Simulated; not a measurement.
# RbPt2Ge2, PBE: a self-consistent calculation at fixed positions

Program: an electronic-structure code (development build), plane waves with its own PAW datasets. The cell is a known structure type with other elements put in, then strained and with its atoms displaced. It was generated, and needn't be a real material.

## Input

Lengths are in Å, energies in eV and positions fractional. Keys for the starting density, mixing and convergence are left out.

```yaml
crystal:
  lattice:
    - [0.002788, 4.53662, -0.034484]
    - [4.501193, 0.002788, -0.054112]
    - [2.323359, 2.315185, -6.063625]
  atoms:
    - { symbol: Rb, position: [0.0663, 0.024931, 0.967916] }
    - { symbol: Pt, position: [0.784029, 0.228804, 0.474117] }
    - { symbol: Pt, position: [0.289674, 0.754719, 0.484259] }
    - { symbol: Ge, position: [0.322375, 0.348695, 0.330656] }
    - { symbol: Ge, position: [0.66464, 0.741471, 0.655652] }
kpoints:
  mp_grid: { grid: [4, 4, 3], shift: [0.0, 0.5, 0.5] }
magnetization:
  spin_polarized: false
scf:
  occupations: { method: fermi_dirac }
  lower_state_search: "off"
hamiltonian:
  pseudopotentials: { kind: paw }
  xc: pbe
basis:
  ecutwfc: 420
```

## Result

- Free energy: -36903.6529 eV per cell, -7380.7306 eV per atom (its zero depends on the PAW datasets)
- Energy extrapolated to zero smearing: -36903.6110 eV per cell
- Valence electrons: 73
- k-points at the start of the run: 24
- Spin: not polarised

Electrons near each atom are the smooth valence density's integral over a sphere (radii in Å: Rb 1.40, Pt 1.40, Ge 1.40). The spheres may overlap, only waves up to 11 Å⁻¹ are summed, and the values aren't ionic charges.

| Atom | Electrons |
|---|---|
| Rb 1 | 7.48 |
| Pt 2 | 17.39 |
| Pt 3 | 17.14 |
| Ge 4 | 13.32 |
| Ge 5 | 13.61 |

Long-wave Fourier components of the smooth valence density, as its integral over the cell times exp(-iG·r), in electrons:

| h k l | d, Å | Re | Im |
|---|---|---|---|
| 0 0 1 | 6.018 | -37.3 | -3.24 |
| 1 0 1 | 4.266 | -4.28 | -2.34 |
| 0 1 1 | 4.249 | -11.2 | 3.07 |
| 1 0 0 | 4.224 | -5.93 | -2.68 |
| 0 1 0 | 4.183 | 0.78 | 1.29 |
| 1 1 1 | 3.196 | 0.67 | -4.45 |
| 1 -1 0 | 3.193 | 1.05 | 11.7 |
| 0 1 2 | 3.031 | 25.9 | -1.72 |
| 1 0 2 | 3.028 | 21.6 | 2.32 |
| 0 0 2 | 3.009 | 15.9 | 6.43 |
| 1 0 -1 | 2.983 | 22.2 | -2.34 |
| 0 1 -1 | 2.960 | 20.4 | -7.27 |
| 1 1 2 | 2.856 | 17.7 | 2.04 |
| 1 -1 -1 | 2.828 | 15.3 | -12.0 |

This state isn't known to be the ground state.
